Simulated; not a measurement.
# Ga8Cl8Te7, r2SCAN: a self-consistent calculation at fixed positions

Program: an electronic-structure code (development build), plane waves with its own PAW datasets. The cell is a crystal's, with a point defect. It was generated, and needn't be a real material.

## Input

Lengths are in Å, energies in eV and positions fractional. Keys for the starting density, mixing and convergence are left out.

```yaml
crystal:
  lattice:
    - [5.728863, 0.077444, -0.128734]
    - [0.101643, 14.148911, 3.656338]
    - [-0.179594, -0.259539, 8.232443]
  atoms:
    - { symbol: Ga, position: [0.003253, 0.316051, 0.339054] }
    - { symbol: Ga, position: [0.026098, 0.31199, 0.857468] }
    - { symbol: Ga, position: [0.964159, 0.686863, 0.16252] }
    - { symbol: Ga, position: [0.959469, 0.678637, 0.662021] }
    - { symbol: Ga, position: [0.520044, 0.189203, 0.140451] }
    - { symbol: Ga, position: [0.523502, 0.186504, 0.655966] }
    - { symbol: Ga, position: [0.476075, 0.808031, 0.333508] }
    - { symbol: Ga, position: [0.498787, 0.806091, 0.848594] }
    - { symbol: Cl, position: [0.256845, 0.423465, 0.293818] }
    - { symbol: Cl, position: [0.266188, 0.429841, 0.780005] }
    - { symbol: Cl, position: [0.748422, 0.574573, 0.208758] }
    - { symbol: Cl, position: [0.74106, 0.575312, 0.707639] }
    - { symbol: Cl, position: [0.76649, 0.073257, 0.212976] }
    - { symbol: Cl, position: [0.786414, 0.074688, 0.73465] }
    - { symbol: Cl, position: [0.238742, 0.924461, 0.282314] }
    - { symbol: Cl, position: [0.252959, 0.931704, 0.792343] }
    - { symbol: Te, position: [0.250337, 0.151622, 0.426622] }
    - { symbol: Te, position: [0.240244, 0.160739, 0.907272] }
    - { symbol: Te, position: [0.753934, 0.844916, 0.077645] }
    - { symbol: Te, position: [0.771144, 0.842829, 0.575501] }
    - { symbol: Te, position: [0.750185, 0.342999, 0.067005] }
    - { symbol: Te, position: [0.734628, 0.347949, 0.585598] }
    - { symbol: Te, position: [0.281457, 0.658573, 0.910526] }
kpoints:
  mp_grid: { grid: [3, 2, 3], shift: [0.0, 0.0, 0.5] }
magnetization:
  spin_polarized: false
scf:
  occupations: { method: fermi_dirac, width: 0.0267 }
  lower_state_search: "off"
hamiltonian:
  pseudopotentials: { kind: paw }
  xc: r2scan
basis:
  ecutwfc: 500
```

## Result

- Free energy: -87969.6700 eV per cell, -3824.7683 eV per atom (its zero depends on the PAW datasets)
- Energy extrapolated to zero smearing: -87969.6700 eV per cell
- Valence electrons: 272
- k-points at the start of the run: 10
- Spin: not polarised

Electrons near each atom are the smooth valence density's integral over a sphere (radii in Å: Ga 1.40, Cl 1.28, Te 1.40). The spheres may overlap, only waves up to 11 Å⁻¹ are summed, and the values aren't ionic charges.

| Atom | Electrons |
|---|---|
| Ga 1 | 12.15 |
| Ga 2 | 12.28 |
| Ga 3 | 12.16 |
| Ga 4 | 12.37 |
| Ga 5 | 12.17 |
| Ga 6 | 12.20 |
| Ga 7 | 12.06 |
| Ga 8 | 12.22 |
| Cl 9 | 6.27 |
| Cl 10 | 6.24 |
| Cl 11 | 6.31 |
| Cl 12 | 6.40 |
| Cl 13 | 6.27 |
| Cl 14 | 6.25 |
| Cl 15 | 6.28 |
| Cl 16 | 6.22 |
| Te 17 | 14.13 |
| Te 18 | 14.24 |
| Te 19 | 14.23 |
| Te 20 | 14.13 |
| Te 21 | 14.25 |
| Te 22 | 14.14 |
| Te 23 | 14.15 |

Long-wave Fourier components of the smooth valence density, as its integral over the cell times exp(-iG·r), in electrons:

| h k l | d, Å | Re | Im |
|---|---|---|---|
| 0 1 0 | 14.254 | 6.92 | -12.5 |
| 0 0 1 | 8.028 | 15.8 | 10.0 |
| 0 1 1 | 7.764 | -8.38 | 3.88 |
| 0 2 0 | 7.127 | -75.0 | 11.6 |
| 0 1 -1 | 6.417 | -2.71 | 12.9 |
| 0 2 1 | 6.030 | 1.18 | -11.4 |
| 1 0 0 | 5.723 | -0.54 | 17.8 |
| 1 1 0 | 5.357 | -40.7 | -10.4 |
| 1 -1 0 | 5.266 | -13.7 | -7.14 |
| 0 2 -1 | 4.828 | -17.3 | -5.45 |
| 1 0 -1 | 4.772 | -8.57 | -6.20 |
| 0 3 0 | 4.751 | -9.99 | -4.47 |
| 1 -1 -1 | 4.683 | -6.66 | 12.8 |
| 1 0 1 | 4.556 | 3.60 | -10.6 |

This state isn't known to be the ground state.
